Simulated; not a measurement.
# Mn2P2Zn, PBE: a self-consistent calculation at fixed positions

Program: an electronic-structure code (development build), plane waves with its own PAW datasets. The cell is a known structure type with other elements put in, at an estimated volume. It was generated, and needn't be a real material.

## Input

Lengths are in Å, energies in eV and positions fractional. Keys for the starting density, mixing and convergence are left out.

```yaml
crystal:
  lattice:
    - [3.940725, 0.0, 0.0]
    - [-1.970363, 3.41277, 0.0]
    - [0.0, 0.0, 6.318235]
  atoms:
    - { symbol: Mn, position: [0.3333, 0.6667, 0.36944] }
    - { symbol: Mn, position: [0.6667, 0.3333, 0.63056] }
    - { symbol: P, position: [0.3333, 0.6667, 0.76793] }
    - { symbol: P, position: [0.6667, 0.3333, 0.23207] }
    - { symbol: Zn, position: [0.0, 0.0, 0.0] }
kpoints:
  mp_grid: { grid: [5, 5, 3], shift: [0.0, 0.0, 0.0] }
magnetization:
  spin_polarized: false
scf:
  occupations: { method: fermi_dirac }
  lower_state_search: "off"
hamiltonian:
  pseudopotentials: { kind: paw }
  xc: pbe
basis:
  ecutwfc: 420
```

## Result

- Free energy: -12627.1082 eV per cell, -2525.4216 eV per atom (its zero depends on the PAW datasets)
- Energy extrapolated to zero smearing: -12626.9792 eV per cell
- Valence electrons: 52
- k-points at the start of the run: 24
- Spin: not polarised

Electrons near each atom are the smooth valence density's integral over a sphere (radii in Å: Mn 1.40, P 1.39, Zn 1.40). The spheres may overlap, only waves up to 11 Å⁻¹ are summed, and the values aren't ionic charges.

| Atom | Electrons |
|---|---|
| Mn 1 | 14.42 |
| Mn 2 | 14.42 |
| P 3 | 4.59 |
| P 4 | 4.59 |
| Zn 5 | 11.03 |

Long-wave Fourier components of the smooth valence density, as its integral over the cell times exp(-iG·r), in electrons:

| h k l | d, Å | Re | Im |
|---|---|---|---|
| 0 0 1 | 6.318 | -6.90 | 0.00 |
| 0 1 0 | 3.413 | -4.46 | 0.00 |
| 1 0 0 | 3.413 | -4.46 | 0.00 |
| 1 -1 0 | 3.413 | -4.47 | 0.00 |
| 0 0 2 | 3.159 | 3.35 | 0.00 |
| 0 1 1 | 3.003 | 25.4 | 0.00 |
| 0 1 -1 | 3.003 | 5.15 | 0.00 |
| 1 0 1 | 3.003 | 5.15 | 0.00 |
| 1 0 -1 | 3.003 | 25.4 | 0.00 |
| 1 -1 1 | 3.003 | 25.4 | 0.00 |
| 1 -1 -1 | 3.003 | 5.16 | 0.00 |
| 0 1 2 | 2.318 | -6.57 | 0.00 |
| 0 1 -2 | 2.318 | 23.6 | 0.00 |
| 1 0 2 | 2.318 | 23.6 | 0.00 |

This state isn't known to be the ground state.
